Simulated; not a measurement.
# Li2Pt2Ga3Si, a composed functional: a self-consistent calculation at fixed positions

Program: an electronic-structure code (development build), plane waves with its own PAW datasets. The cell is a crystal's, with a point defect. It was generated, and needn't be a real material.

## Input

Lengths are in Å, energies in eV and positions fractional. Keys for the starting density, mixing and convergence are left out.

```yaml
crystal:
  lattice:
    - [-3.09405, 0.009965, 3.051051]
    - [3.116055, 0.001382, 3.073056]
    - [-0.008583, 6.109732, 0.011347]
  atoms:
    - { symbol: Li, position: [0.049555, 0.066238, 0.968313] }
    - { symbol: Li, position: [0.515892, 0.520532, 0.470671] }
    - { symbol: Pt, position: [0.048246, 0.034338, 0.493053] }
    - { symbol: Pt, position: [0.475488, 0.522955, 0.937811] }
    - { symbol: Ga, position: [0.970318, 0.544103, 0.22688] }
    - { symbol: Ga, position: [0.458503, 0.962512, 0.697344] }
    - { symbol: Si, position: [0.975461, 0.488508, 0.726437] }
    - { symbol: Ga, position: [0.564951, 0.037681, 0.241942] }
kpoints:
  mp_grid: { grid: [3, 3, 2], shift: [0, 0, 0] }
magnetization:
  spin_polarized: false
scf:
  occupations: { method: fermi_dirac, width: 0.0108 }
hamiltonian:
  pseudopotentials: { kind: paw }
  xc:
    exchange: pbe
    correlation: pbe
    exx: [{ coeff: 0.162, omega: 1.151 }, { coeff: 0.062 }]
basis:
  ecutwfc: 420
```

## Result

The hybrid ran on the mesh above. Its free energy and density were then corrected to a 4×4×3 mesh, by adding the change that a PBE run showed between the two meshes.

- Free energy: -37445.3745 eV per cell, -4680.6718 eV per atom (its zero depends on the PAW datasets)
- Valence electrons: 85
- k-points at the start of the run: 10
- Spin: not polarised

Electrons near each atom are the smooth valence density's integral over a sphere (radii in Å: Li 1.40, Pt 1.40, Ga 1.40, Si 1.40). The spheres may overlap, only waves up to 11 Å⁻¹ are summed, and the values aren't ionic charges.

| Atom | Electrons |
|---|---|
| Li 1 | 3.05 |
| Li 2 | 3.12 |
| Pt 3 | 17.29 |
| Pt 4 | 17.11 |
| Ga 5 | 12.02 |
| Ga 6 | 12.53 |
| Si 7 | 3.45 |
| Ga 8 | 12.05 |

Long-wave Fourier components of the smooth valence density, as its integral over the cell times exp(-iG·r), in electrons:

| h k l | d, Å | Re | Im |
|---|---|---|---|
| 0 0 1 | 6.110 | -3.12 | -3.91 |
| 0 1 0 | 4.376 | 7.97 | 1.12 |
| 1 0 0 | 4.345 | -8.08 | -3.07 |
| 0 1 1 | 3.559 | -25.9 | 5.64 |
| 0 1 -1 | 3.557 | -21.3 | -0.02 |
| 1 0 1 | 3.549 | -6.93 | -10.1 |
| 1 0 -1 | 3.533 | -24.1 | 14.8 |
| 1 -1 0 | 3.105 | -2.06 | -0.32 |
| 1 1 0 | 3.062 | -1.72 | -5.42 |
| 0 0 2 | 3.055 | -3.86 | 0.64 |
| 1 -1 1 | 2.771 | -3.08 | 13.9 |
| 1 -1 -1 | 2.765 | 3.51 | -7.14 |
| 1 1 1 | 2.741 | 11.1 | 16.8 |
| 1 1 -1 | 2.733 | -8.81 | -4.87 |

This state isn't known to be the ground state.
